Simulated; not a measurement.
# Cl8Rb2Pd2, PBE: a self-consistent calculation at fixed positions

Program: an electronic-structure code (development build), plane waves with its own PAW datasets. The cell is a known structure type with other elements put in, then strained and with its atoms displaced. It was generated, and needn't be a real material.

## Input

Lengths are in Å, energies in eV and positions fractional. Keys for the starting density, mixing and convergence are left out.

```yaml
crystal:
  lattice:
    - [0.069122, 5.959934, -0.048902]
    - [1.245168, -3.014827, 6.166128]
    - [9.65836, 0.114305, -0.082957]
  atoms:
    - { symbol: Cl, position: [0.318477, 0.037495, 0.143728] }
    - { symbol: Cl, position: [0.764451, 0.958134, 0.357818] }
    - { symbol: Cl, position: [0.68648, 0.961926, 0.860629] }
    - { symbol: Cl, position: [0.2147, 0.039489, 0.649418] }
    - { symbol: Rb, position: [0.721379, 0.494201, 0.759993] }
    - { symbol: Rb, position: [0.267864, 0.497875, 0.242342] }
    - { symbol: Cl, position: [0.180551, 0.387827, 0.931277] }
    - { symbol: Cl, position: [0.287476, 0.626809, 0.582391] }
    - { symbol: Cl, position: [0.829644, 0.624067, 0.05991] }
    - { symbol: Cl, position: [0.705002, 0.364799, 0.439953] }
    - { symbol: Pd, position: [0.012782, 0.017278, 0.989173] }
    - { symbol: Pd, position: [0.503624, 0.002363, 0.499801] }
kpoints:
  mp_grid: { grid: [4, 3, 2], shift: [0.0, 0.0, 0.5] }
magnetization:
  spin_polarized: false
scf:
  occupations: { method: fermi_dirac }
  lower_state_search: "off"
hamiltonian:
  pseudopotentials: { kind: paw }
  xc: pbe
basis:
  ecutwfc: 420
```

## Result

- Free energy: -29127.0793 eV per cell, -2427.2566 eV per atom (its zero depends on the PAW datasets)
- Energy extrapolated to zero smearing: -29126.8518 eV per cell
- Valence electrons: 110
- k-points at the start of the run: 12
- Spin: not polarised

Electrons near each atom are the smooth valence density's integral over a sphere (radii in Å: Cl 1.28, Rb 1.40, Pd 1.40). The spheres may overlap, only waves up to 11 Å⁻¹ are summed, and the values aren't ionic charges.

| Atom | Electrons |
|---|---|
| Cl 1 | 6.14 |
| Cl 2 | 6.22 |
| Cl 3 | 6.18 |
| Cl 4 | 6.14 |
| Rb 5 | 7.45 |
| Rb 6 | 7.44 |
| Cl 7 | 6.20 |
| Cl 8 | 6.17 |
| Cl 9 | 6.15 |
| Cl 10 | 6.22 |
| Pd 11 | 17.25 |
| Pd 12 | 17.39 |

Long-wave Fourier components of the smooth valence density, as its integral over the cell times exp(-iG·r), in electrons:

| h k l | d, Å | Re | Im |
|---|---|---|---|
| 0 0 1 | 9.470 | 1.40 | 2.37 |
| 0 1 0 | 6.152 | 23.6 | -2.09 |
| 0 1 1 | 5.693 | -1.51 | -0.52 |
| 1 -1 0 | 5.397 | 1.35 | 0.85 |
| 1 0 0 | 5.329 | -2.57 | -0.99 |
| 1 0 1 | 4.875 | 29.4 | -0.55 |
| 1 -1 -1 | 4.819 | 29.7 | -1.38 |
| 0 1 -1 | 4.751 | -1.19 | -0.88 |
| 0 0 2 | 4.735 | 26.0 | 1.81 |
| 1 -1 1 | 4.568 | 37.0 | 1.63 |
| 1 0 -1 | 4.443 | 34.8 | -2.98 |
| 0 1 2 | 4.167 | 31.6 | 0.45 |
| 1 0 2 | 3.747 | -15.5 | 2.32 |
| 1 -1 -2 | 3.674 | 12.3 | -2.07 |

This state isn't known to be the ground state.
